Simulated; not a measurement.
# Au4Cl4, r2SCAN: a self-consistent calculation at fixed positions

Program: an electronic-structure code (development build), plane waves with its own PAW datasets. The cell is a slab in vacuum. It was generated, and needn't be a real material.

## Input

Lengths are in Å, energies in eV and positions fractional. Keys for the starting density, mixing and convergence are left out.

```yaml
crystal:
  lattice:
    - [3.934551, 0.0, 0.0]
    - [-0.004466, 3.940842, 0.0]
    - [0.0, 0.0, 27.49018649]
  atoms:
    - { symbol: Au, position: [0.977441, 0.009139, 0.69079875] }
    - { symbol: Au, position: [0.478682, 0.997213, 0.46594818] }
    - { symbol: Au, position: [0.506802, 0.488693, 0.69050978] }
    - { symbol: Au, position: [0.978195, 0.480335, 0.46581861] }
    - { symbol: Cl, position: [0.246896, 0.25693, 0.30920125] }
    - { symbol: Cl, position: [0.239457, 0.214011, 0.53630392] }
    - { symbol: Cl, position: [0.748701, 0.739726, 0.39782633] }
    - { symbol: Cl, position: [0.742732, 0.750368, 0.62132303] }
kpoints:
  mp_grid: { grid: [5, 5, 1], shift: [0.5, 0.5, 0.0] }
magnetization:
  spin_polarized: false
scf:
  occupations: { method: methfessel_paxton, width: 0.2992 }
  lower_state_search: "off"
hamiltonian:
  pseudopotentials: { kind: paw }
  xc: r2scan
efield:
  axis: 3
  dipole_correction: true
basis:
  ecutwfc: 500
```

## Result

- Free energy: -56986.4621 eV per cell, -7123.3078 eV per atom (its zero depends on the PAW datasets)
- Energy extrapolated to zero smearing: -56986.4482 eV per cell
- Valence electrons: 104
- k-points at the start of the run: 13
- Spin: not polarised

Electrons near each atom are the smooth valence density's integral over a sphere (radii in Å: Au 1.40, Cl 1.28). The spheres may overlap, only waves up to 11 Å⁻¹ are summed, and the values aren't ionic charges.

| Atom | Electrons |
|---|---|
| Au 1 | 17.82 |
| Au 2 | 17.95 |
| Au 3 | 17.82 |
| Au 4 | 17.92 |
| Cl 5 | 5.88 |
| Cl 6 | 6.25 |
| Cl 7 | 6.22 |
| Cl 8 | 6.27 |

Long-wave Fourier components of the smooth valence density, as its integral over the cell times exp(-iG·r), in electrons:

| h k l | d, Å | Re | Im |
|---|---|---|---|
| 0 0 1 | 27.490 | -70.5 | 22.8 |
| 0 0 2 | 13.745 | 9.68 | -8.44 |
| 0 0 3 | 9.163 | 10.9 | -31.2 |
| 0 0 4 | 6.872 | 18.2 | 51.8 |
| 0 0 5 | 5.498 | -44.3 | -34.1 |
| 0 0 6 | 4.582 | 26.9 | 6.00 |
| 0 1 0 | 3.941 | 0.66 | -3.30 |
| 1 0 0 | 3.934 | 0.01 | 2.57 |
| 0 0 7 | 3.927 | 13.1 | -2.44 |
| 0 1 1 | 3.901 | -3.13 | 1.81 |
| 0 1 -1 | 3.901 | 1.56 | 0.58 |
| 1 0 1 | 3.895 | -6.17 | -2.07 |
| 1 0 -1 | 3.895 | 6.04 | -1.54 |
| 0 1 2 | 3.788 | 1.79 | 0.07 |

This state isn't known to be the ground state.
